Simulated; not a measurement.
# Fe4F8, r2SCAN: a self-consistent calculation at fixed positions

Program: an electronic-structure code (development build), plane waves with its own PAW datasets. The cell matches entry 9007536 of the Crystallography Open Database, at 1.015 times its volume per atom.

## Input

Lengths are in Å, energies in eV and positions fractional. Keys for the starting density, mixing and convergence are left out.

```yaml
crystal:
  lattice:
    - [4.717224, 4.717224, 0.0]
    - [4.717224, -4.717224, 0.0]
    - [0.0, 0.0, 3.325721]
  atoms:
    - { symbol: Fe, position: [0.0, 0.0, 0.0], spin: -4.0 }
    - { symbol: Fe, position: [0.5, 0.5, 0.0], spin: -4.0 }
    - { symbol: Fe, position: [0.0, 0.5, 0.5], spin: 4.0 }
    - { symbol: Fe, position: [0.5, 0.0, 0.5], spin: 4.0 }
    - { symbol: F, position: [0.301, 0.0, 0.0], spin: 0.0 }
    - { symbol: F, position: [0.801, 0.5, 0.0], spin: 0.0 }
    - { symbol: F, position: [0.0, 0.199, 0.5], spin: 0.0 }
    - { symbol: F, position: [0.5, 0.699, 0.5], spin: 0.0 }
    - { symbol: F, position: [0.199, 0.5, 0.0], spin: 0.0 }
    - { symbol: F, position: [0.699, 0.0, 0.0], spin: 0.0 }
    - { symbol: F, position: [0.0, 0.801, 0.5], spin: 0.0 }
    - { symbol: F, position: [0.5, 0.301, 0.5], spin: 0.0 }
kpoints:
  mp_grid: { grid: [3, 3, 5], shift: [0.0, 0.0, 0.0] }
magnetization:
  spin_polarized: true
scf:
  occupations: { method: fermi_dirac }
hamiltonian:
  pseudopotentials: { kind: paw }
  xc: r2scan
basis:
  ecutwfc: 500
```

## Result

- Free energy: -24426.8073 eV per cell, -2035.5673 eV per atom (its zero depends on the PAW datasets)
- Energy extrapolated to zero smearing: -24426.8038 eV per cell
- Valence electrons: 120
- k-points at the start of the run: 12
- Spin: collinear
- Total spin moment of the cell: about 0.0 μB

Electrons near each atom are the smooth valence density's integral over a sphere (radii in Å: Fe 1.40, F 0.96). The spheres may overlap, only waves up to 11 Å⁻¹ are summed, and the values aren't ionic charges. The spin moments are the program's own, from other spheres that don't overlap.

| Atom | Electrons | Spin moment, μB |
|---|---|---|
| Fe 1 | 15.31 | -3.42 |
| Fe 2 | 15.31 | -3.42 |
| Fe 3 | 15.31 | 3.42 |
| Fe 4 | 15.31 | 3.42 |
| F 5 | 6.76 | 0.01 |
| F 6 | 6.76 | 0.01 |
| F 7 | 6.76 | -0.01 |
| F 8 | 6.76 | -0.01 |
| F 9 | 6.76 | 0.01 |
| F 10 | 6.76 | 0.01 |
| F 11 | 6.76 | -0.01 |
| F 12 | 6.76 | -0.01 |

Long-wave Fourier components of the smooth valence density, as its integral over the cell times exp(-iG·r), in electrons:

| h k l | d, Å | Re | Im |
|---|---|---|---|
| 0 2 0 | 3.336 | 52.1 | 0.00 |
| 2 0 0 | 3.336 | 52.1 | 0.00 |
| 1 1 1 | 2.718 | 29.7 | 0.00 |
| 1 1 -1 | 2.718 | 29.7 | 0.00 |
| 1 -1 1 | 2.718 | 29.7 | 0.00 |
| 1 -1 -1 | 2.718 | 29.7 | 0.00 |
| 2 2 0 | 2.359 | 9.04 | 0.00 |
| 2 -2 0 | 2.359 | 9.04 | 0.00 |
| 0 2 1 | 2.355 | 33.5 | 0.00 |
| 0 2 -1 | 2.355 | 33.5 | 0.00 |
| 2 0 1 | 2.355 | -33.5 | 0.00 |
| 2 0 -1 | 2.355 | -33.5 | 0.00 |
| 1 3 0 | 2.110 | -19.7 | 0.00 |
| 1 -3 0 | 2.110 | -19.7 | 0.00 |

This state isn't known to be the ground state.
